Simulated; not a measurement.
# Se2Na2Cu2, PBE with spin-orbit coupling: a self-consistent calculation at fixed positions

Program: an electronic-structure code (development build), plane waves with its own PAW datasets. The cell is strained, with displaced atoms. It was generated, and needn't be a real material.

## Input

Lengths are in Å, energies in eV and positions fractional. Keys for the starting density, mixing and convergence are left out.

```yaml
crystal:
  lattice:
    - [4.277582, -0.04342, -0.116165]
    - [-0.04342, 4.100388, -0.090817]
    - [-0.193231, -0.151065, 6.657584]
  atoms:
    - { symbol: Se, position: [0.244775, 0.260574, 0.763642] }
    - { symbol: Se, position: [0.723549, 0.708646, 0.284296] }
    - { symbol: Na, position: [0.308707, 0.16518, 0.152069] }
    - { symbol: Na, position: [0.698851, 0.787999, 0.857106] }
    - { symbol: Cu, position: [0.785485, 0.258329, 0.507025], spin: 1, spin_axis: [-0.029, -0.02268, 0.99932] }
    - { symbol: Cu, position: [0.212761, 0.797556, 0.458803], spin: 1, spin_axis: [-0.029, -0.02268, 0.99932] }
kpoints:
  mp_grid: { grid: [4, 5, 3], shift: [0.5, 0.5, 0.0] }
magnetization:
  noncollinear: true
  spin_orbit: true
scf:
  occupations: { method: fermi_dirac }
hamiltonian:
  pseudopotentials: { kind: paw_fr }
  xc: pbe
basis:
  ecutwfc: 420
```

## Result

- Free energy: -27165.4013 eV per cell, -4527.5669 eV per atom (its zero depends on the PAW datasets)
- Energy extrapolated to zero smearing: -27165.4012 eV per cell
- Valence electrons: 88
- k-points at the start of the run: 60
- Spin: spinor wavefunctions, with every site's spin moment under 0.01 μB

Electrons near each atom are the smooth valence density's integral over a sphere (radii in Å: Se 1.40, Na 1.40, Cu 1.40). The spheres may overlap, only waves up to 11 Å⁻¹ are summed, and the values aren't ionic charges.

| Atom | Electrons |
|---|---|
| Se 1 | 15.03 |
| Se 2 | 15.20 |
| Na 3 | 8.44 |
| Na 4 | 8.32 |
| Cu 5 | 18.42 |
| Cu 6 | 18.44 |

Long-wave Fourier components of the smooth valence density, as the integral over the cell of the density times exp(-iG·r), in electrons:

| h k l | d, Å | Re | Im |
|---|---|---|---|
| 0 0 1 | 6.645 | -27.1 | -3.71 |
| 1 0 0 | 4.272 | 0.65 | -0.08 |
| 0 1 0 | 4.096 | 5.30 | -0.34 |
| 1 0 -1 | 3.690 | -18.2 | -5.75 |
| 0 1 -1 | 3.561 | -17.4 | -0.95 |
| 1 0 1 | 3.504 | -1.00 | -1.82 |
| 0 1 1 | 3.418 | 17.1 | -2.16 |
| 0 0 2 | 3.322 | 2.41 | 13.3 |
| 1 -1 0 | 2.991 | 4.52 | -6.57 |
| 1 1 0 | 2.924 | -5.26 | -10.6 |
| 1 1 -1 | 2.750 | -28.5 | 8.55 |
| 1 -1 -1 | 2.734 | 40.3 | 0.33 |
| 1 -1 1 | 2.721 | 19.1 | 7.64 |
| 1 0 -2 | 2.698 | 14.2 | 2.38 |

This state isn't known to be the ground state.
